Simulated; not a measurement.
# La2O2Te, r2SCAN: a self-consistent calculation at fixed positions

Program: an electronic-structure code (development build), plane waves with its own PAW datasets. The cell is strained, with displaced atoms. It was generated, and needn't be a real material.

## Input

Lengths are in Å, energies in eV and positions fractional. Keys for the starting density, mixing and convergence are left out.

```yaml
crystal:
  lattice:
    - [-0.033131, 4.072456, -0.052464]
    - [4.117783, -0.033131, 0.052266]
    - [1.959219, 2.103084, -6.491504]
  atoms:
    - { symbol: La, position: [0.333502, 0.361582, 0.310713] }
    - { symbol: La, position: [0.66622, 0.652733, 0.649397] }
    - { symbol: O, position: [0.767923, 0.248309, 0.513269] }
    - { symbol: O, position: [0.209311, 0.741809, 0.484178] }
    - { symbol: Te, position: [0.985006, 0.983683, 0.988328] }
kpoints:
  mp_grid: { grid: [5, 5, 3], shift: [0.0, 0.0, 0.0] }
magnetization:
  spin_polarized: false
scf:
  occupations: { method: fermi_dirac }
  lower_state_search: "off"
hamiltonian:
  pseudopotentials: { kind: paw }
  xc: r2scan
basis:
  ecutwfc: 500
```

## Result

- Free energy: -20671.7195 eV per cell, -4134.3439 eV per atom (its zero depends on the PAW datasets)
- Energy extrapolated to zero smearing: -20671.7195 eV per cell
- Valence electrons: 50
- k-points at the start of the run: 38
- Spin: not polarised

Electrons near each atom are the smooth valence density's integral over a sphere (radii in Å: La 1.40, O 0.95, Te 1.40). The spheres may overlap, only waves up to 11 Å⁻¹ are summed, and the values aren't ionic charges.

| Atom | Electrons |
|---|---|
| La 1 | 8.29 |
| La 2 | 8.48 |
| O 3 | 5.82 |
| O 4 | 5.82 |
| Te 5 | 14.22 |

Long-wave Fourier components of the smooth valence density, as the integral over the cell of the density times exp(-iG·r), in electrons:

| h k l | d, Å | Re | Im |
|---|---|---|---|
| 0 0 1 | 6.488 | -5.48 | -0.05 |
| 0 1 0 | 3.953 | 4.24 | 1.56 |
| 1 0 1 | 3.913 | 2.69 | 0.91 |
| 0 1 1 | 3.896 | 7.99 | 1.67 |
| 1 0 0 | 3.857 | 7.60 | 1.25 |
| 0 0 2 | 3.244 | 14.7 | 0.38 |
| 0 1 -1 | 3.020 | 16.9 | -1.09 |
| 1 0 2 | 3.003 | 20.4 | 4.57 |
| 0 1 2 | 2.945 | 14.8 | 3.78 |
| 1 0 -1 | 2.928 | 16.1 | -0.80 |
| 1 -1 0 | 2.917 | 7.87 | -0.08 |
| 1 1 1 | 2.872 | 7.60 | 2.07 |
| 1 -1 1 | 2.697 | 14.2 | 0.55 |
| 1 1 2 | 2.627 | 11.8 | 2.93 |

This state isn't known to be the ground state.
